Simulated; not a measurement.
# Mo6NaSe8, PBE: a self-consistent calculation at fixed positions

Program: an electronic-structure code (development build), plane waves with its own PAW datasets. The cell is strained, with displaced atoms. It was generated, and needn't be a real material.

## Input

Lengths are in Å, energies in eV and positions fractional. Keys for the starting density, mixing and convergence are left out.

```yaml
crystal:
  lattice:
    - [4.986069, 2.699863, 4.101951]
    - [-4.954065, 2.854728, 3.953156]
    - [0.150119, -5.658095, 4.100787]
  atoms:
    - { symbol: Mo, position: [0.424133, 0.559283, 0.26604] }
    - { symbol: Mo, position: [0.230007, 0.400779, 0.553346] }
    - { symbol: Mo, position: [0.530099, 0.208691, 0.420412] }
    - { symbol: Mo, position: [0.568175, 0.482462, 0.790417] }
    - { symbol: Mo, position: [0.743666, 0.580444, 0.447546] }
    - { symbol: Mo, position: [0.459409, 0.77749, 0.594358] }
    - { symbol: Na, position: [0.001741, 0.996281, 0.001317] }
    - { symbol: Se, position: [0.763013, 0.364549, 0.137494] }
    - { symbol: Se, position: [0.138843, 0.766598, 0.371685] }
    - { symbol: Se, position: [0.380575, 0.151808, 0.761156] }
    - { symbol: Se, position: [0.252956, 0.636584, 0.871031] }
    - { symbol: Se, position: [0.877643, 0.260547, 0.639683] }
    - { symbol: Se, position: [0.623043, 0.845283, 0.268828] }
    - { symbol: Se, position: [0.237178, 0.26457, 0.233815] }
    - { symbol: Se, position: [0.78124, 0.776517, 0.776326] }
kpoints:
  mp_grid: { grid: [3, 3, 3], shift: [0.0, 0.0, 0.5] }
magnetization:
  spin_polarized: false
scf:
  occupations: { method: fermi_dirac }
  lower_state_search: "off"
hamiltonian:
  pseudopotentials: { kind: paw }
  xc: pbe
basis:
  ecutwfc: 420
```

## Result

- Free energy: -74981.7601 eV per cell, -4998.7840 eV per atom (its zero depends on the PAW datasets)
- Energy extrapolated to zero smearing: -74981.6410 eV per cell
- Valence electrons: 221
- k-points at the start of the run: 14
- Spin: not polarised

Electrons near each atom are the smooth valence density's integral over a sphere (radii in Å: Mo 1.40, Na 1.40, Se 1.40). The spheres may overlap, only waves up to 11 Å⁻¹ are summed, and the values aren't ionic charges.

| Atom | Electrons |
|---|---|
| Mo 1 | 12.94 |
| Mo 2 | 12.74 |
| Mo 3 | 12.60 |
| Mo 4 | 12.65 |
| Mo 5 | 12.78 |
| Mo 6 | 12.77 |
| Na 7 | 8.23 |
| Se 8 | 14.99 |
| Se 9 | 14.99 |
| Se 10 | 15.12 |
| Se 11 | 15.11 |
| Se 12 | 14.98 |
| Se 13 | 15.34 |
| Se 14 | 15.30 |
| Se 15 | 15.10 |

Long-wave Fourier components of the smooth valence density, as its integral over the cell times exp(-iG·r), in electrons:

| h k l | d, Å | Re | Im |
|---|---|---|---|
| 1 0 0 | 6.990 | -33.2 | -2.39 |
| 0 0 1 | 6.981 | -31.1 | 0.74 |
| 0 1 0 | 6.950 | -31.9 | 2.40 |
| 1 0 1 | 5.059 | 10.6 | 2.96 |
| 1 -1 0 | 4.967 | 16.8 | 4.93 |
| 0 1 -1 | 4.958 | 8.80 | -2.55 |
| 0 1 1 | 4.893 | 5.33 | 1.12 |
| 1 1 0 | 4.891 | 3.88 | -2.77 |
| 1 0 -1 | 4.828 | 15.2 | 0.31 |
| 1 -1 1 | 4.131 | 8.37 | -1.66 |
| 1 1 1 | 4.050 | 15.5 | 1.68 |
| 1 -1 -1 | 3.968 | 8.58 | -3.39 |
| 1 1 -1 | 3.963 | 16.6 | 3.27 |
| 2 0 0 | 3.495 | -30.3 | 3.69 |

This state isn't known to be the ground state.
